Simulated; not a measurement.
# F6CrHg, PBEsol +U: a self-consistent calculation at fixed positions

Program: an electronic-structure code (development build), plane waves with its own PAW datasets. The cell is a crystal's, with a point defect. It was generated, and needn't be a real material.

## Input

Lengths are in Å, energies in eV and positions fractional. Keys for the starting density, mixing and convergence are left out.

```yaml
crystal:
  lattice:
    - [5.188226, -0.014126, 0.000232]
    - [-2.606347, 4.50187, 0.026976]
    - [0.008371, -2.967526, 4.689213]
  atoms:
    - { symbol: F, position: [0.235537, 0.862409, 0.7855] }
    - { symbol: F, position: [0.925209, 0.168837, 0.787228] }
    - { symbol: F, position: [0.614852, 0.551295, 0.787425] }
    - { symbol: Cr, position: [0.75936, 0.137218, 0.204861] }
    - { symbol: F, position: [0.068508, 0.832295, 0.207024] }
    - { symbol: F, position: [0.38465, 0.449439, 0.219703] }
    - { symbol: F, position: [0.000496, 0.997188, 0.996751] }
    - { symbol: Hg, position: [0.496227, 0.001284, 0.501347] }
kpoints:
  mp_grid: { grid: [4, 5, 4], shift: [0.5, 0.5, 0.5] }
magnetization:
  spin_polarized: true
scf:
  occupations: { method: fermi_dirac }
hamiltonian:
  pseudopotentials: { kind: paw }
  xc: pbesol
  hubbard:
    projectors: all-electron-ortho-atomic
    sites: [{ species: Cr, l: d, u_eff: 1.81 }]
    double_counting: amf
total_charge: 1
basis:
  ecutwfc: 420
```

## Result

- Free energy: -21810.4201 eV per cell, -2726.3025 eV per atom (its zero depends on the PAW datasets)
- Energy extrapolated to zero smearing: -21810.3743 eV per cell
- Valence electrons: 75
- k-points at the start of the run: 40
- Spin: collinear
- Total spin moment of the cell: about -1.2 μB

Electrons near each atom are the smooth valence density's integral over a sphere (radii in Å: F 0.96, Cr 1.40, Hg 1.40). The spheres may overlap, only waves up to 11 Å⁻¹ are summed, and the values aren't ionic charges. The spin moments are the program's own, from other spheres that don't overlap.

| Atom | Electrons | Spin moment, μB |
|---|---|---|
| F 1 | 6.53 | 0.24 |
| F 2 | 6.49 | 0.26 |
| F 3 | 6.48 | 0.34 |
| Cr 4 | 12.85 | -2.59 |
| F 5 | 6.49 | 0.28 |
| F 6 | 6.48 | 0.26 |
| F 7 | 6.47 | 0.69 |
| Hg 8 | 18.46 | 0.03 |

Eigenvalues of the Hubbard occupation matrices (spin up; spin down):

- Cr 4 3d: 0.03 0.04 0.06 0.16 0.19; 0.41 0.42 0.95 0.97 0.98

Long-wave Fourier components of the smooth valence density, as its integral over the cell times exp(-iG·r), in electrons:

| h k l | d, Å | Re | Im |
|---|---|---|---|
| 0 0 1 | 4.707 | 0.54 | -4.31 |
| 1 -1 0 | 4.298 | -9.29 | 2.66 |
| 1 0 0 | 4.280 | -6.36 | 4.48 |
| 0 1 -1 | 4.268 | -1.67 | 1.93 |
| 0 1 0 | 3.813 | 25.4 | -3.28 |
| 1 -1 1 | 3.787 | 23.8 | 3.84 |
| 1 0 -1 | 3.774 | 18.3 | 1.95 |
| 1 -1 -1 | 2.787 | 12.6 | -1.37 |
| 1 0 1 | 2.782 | 20.0 | 1.68 |
| 0 1 -2 | 2.760 | 15.2 | 4.21 |
| 1 -2 1 | 2.601 | 1.15 | 3.27 |
| 2 -1 0 | 2.594 | -2.28 | -2.28 |
| 1 1 -1 | 2.589 | 0.00 | 3.20 |
| 0 1 1 | 2.405 | -8.51 | -2.52 |

This state isn't known to be the ground state.
